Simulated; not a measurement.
# Yb2S4Na2, LDA: a self-consistent calculation at fixed positions

Program: an electronic-structure code (development build), plane waves with its own PAW datasets. The cell is strained, with displaced atoms. It was generated, and needn't be a real material.

## Input

Lengths are in Å, energies in eV and positions fractional. Keys for the starting density, mixing and convergence are left out.

```yaml
crystal:
  lattice:
    - [5.868261, 3.428825, 0.007813]
    - [-1.932549, 3.388056, 0.009447]
    - [-1.945695, 1.140157, 6.572014]
  atoms:
    - { symbol: Yb, position: [0.010586, 0.930651, 0.005114] }
    - { symbol: Yb, position: [0.52005, 0.426284, 0.986602] }
    - { symbol: S, position: [0.136765, 0.691027, 0.762883] }
    - { symbol: S, position: [0.66464, 0.151806, 0.793727] }
    - { symbol: S, position: [0.396393, 0.86708, 0.226919] }
    - { symbol: S, position: [0.833097, 0.381053, 0.195792] }
    - { symbol: Na, position: [0.239447, 0.217981, 0.485539] }
    - { symbol: Na, position: [0.732958, 0.706247, 0.499333] }
kpoints:
  mp_grid: { grid: [3, 5, 3], shift: [0.0, 0.5, 0.0] }
magnetization:
  spin_polarized: false
scf:
  occupations: { method: gaussian, width: 0.1229 }
  lower_state_search: "off"
hamiltonian:
  pseudopotentials: { kind: paw }
  xc: lda
basis:
  ecutwfc: 420
```

## Result

- Free energy: -33543.8405 eV per cell, -4192.9801 eV per atom (its zero depends on the PAW datasets)
- Energy extrapolated to zero smearing: -33543.7905 eV per cell
- Valence electrons: 90
- k-points at the start of the run: 23
- Spin: not polarised

Electrons near each atom are the smooth valence density's integral over a sphere (radii in Å: Yb 1.40, S 1.32, Na 1.40). The spheres may overlap, only waves up to 11 Å⁻¹ are summed, and the values aren't ionic charges.

| Atom | Electrons |
|---|---|
| Yb 1 | 22.19 |
| Yb 2 | 22.40 |
| S 3 | 5.37 |
| S 4 | 5.52 |
| S 5 | 5.33 |
| S 6 | 5.45 |
| Na 7 | 8.30 |
| Na 8 | 8.33 |

Long-wave Fourier components of the smooth valence density, as its integral over the cell times exp(-iG·r), in electrons:

| h k l | d, Å | Re | Im |
|---|---|---|---|
| 1 0 0 | 6.700 | -1.04 | 3.14 |
| 0 0 1 | 6.569 | 31.2 | 0.50 |
| 1 0 -1 | 5.141 | 0.58 | 3.10 |
| 1 0 1 | 4.340 | 0.04 | 2.48 |
| 0 1 1 | 3.744 | 0.85 | -2.54 |
| 0 1 0 | 3.734 | 0.27 | 0.07 |
| 2 0 0 | 3.350 | 17.7 | -9.19 |
| 1 1 0 | 3.346 | 22.8 | 7.09 |
| 1 -1 -1 | 3.321 | 12.3 | -16.1 |
| 0 0 2 | 3.284 | 36.9 | 2.37 |
| 1 1 1 | 3.218 | 34.1 | 19.4 |
| 2 0 -1 | 3.210 | 34.9 | -4.13 |
| 1 -1 0 | 3.184 | 31.0 | -20.8 |
| 1 0 -2 | 3.166 | -0.39 | 5.41 |

This state isn't known to be the ground state.
